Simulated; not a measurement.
# CaCuO2, a composed functional +U: a self-consistent calculation at fixed positions

Program: an electronic-structure code (development build), plane waves with its own PAW datasets. The cell is a known structure type with other elements put in, at an estimated volume. It was generated, and needn't be a real material.

## Input

Lengths are in Å, energies in eV and positions fractional. Keys for the starting density, mixing and convergence are left out.

```yaml
crystal:
  lattice:
    - [3.942805, 0.0, 0.0]
    - [0.0, 3.942805, 0.0]
    - [0.0, 0.0, 3.399173]
  atoms:
    - { symbol: Ca, position: [0.5, 0.5, 0.5] }
    - { symbol: Cu, position: [0.0, 0.0, 0.0] }
    - { symbol: O, position: [0.5, 0.0, 0.0] }
    - { symbol: O, position: [0.0, 0.5, 0.0] }
kpoints:
  mp_grid: { grid: [5, 5, 5], shift: [0.0, 0.0, 0.0] }
magnetization:
  spin_polarized: false
scf:
  occupations: { method: tetrahedron }
  lower_state_search: "off"
hamiltonian:
  pseudopotentials: { kind: paw }
  xc: { exchange: r2scan, correlation: pbe }
  hubbard:
    projectors: all-electron-ortho-atomic
    sites: [{ species: Cu, l: d, u_eff: 3.76 }]
basis:
  ecutwfc: 500
```

## Result

- Free energy: -9591.1958 eV per cell, -2397.7990 eV per atom (its zero depends on the PAW datasets)
- Valence electrons: 41
- k-points at the start of the run: 18
- Spin: not polarised

Electrons near each atom are the smooth valence density's integral over a sphere (radii in Å: Ca 1.40, Cu 1.40, O 0.95). The spheres may overlap, only waves up to 11 Å⁻¹ are summed, and the values aren't ionic charges.

| Atom | Electrons |
|---|---|
| Ca 1 | 8.38 |
| Cu 2 | 18.98 |
| O 3 | 5.66 |
| O 4 | 5.66 |

Eigenvalues of the Hubbard occupation matrices (for one spin):

- Cu 2 3d: 0.78 0.97 1.00 1.00 1.00

Long-wave Fourier components of the smooth valence density, as its integral over the cell times exp(-iG·r), in electrons:

| h k l | d, Å | Re | Im |
|---|---|---|---|
| 0 1 0 | 3.943 | 9.14 | 0.00 |
| 1 0 0 | 3.943 | 9.14 | 0.00 |
| 0 0 1 | 3.399 | 18.9 | 0.00 |
| 1 1 0 | 2.788 | 10.6 | 0.00 |
| 1 -1 0 | 2.788 | 10.6 | 0.00 |
| 0 1 1 | 2.575 | 18.3 | 0.00 |
| 0 1 -1 | 2.575 | 18.3 | 0.00 |
| 1 0 1 | 2.575 | 18.3 | 0.00 |
| 1 0 -1 | 2.575 | 18.3 | 0.00 |
| 1 1 1 | 2.156 | 1.47 | 0.00 |
| 1 1 -1 | 2.156 | 1.47 | 0.00 |
| 1 -1 1 | 2.156 | 1.47 | 0.00 |
| 1 -1 -1 | 2.156 | 1.47 | 0.00 |
| 0 2 0 | 1.971 | 20.8 | 0.00 |

This state isn't known to be the ground state.
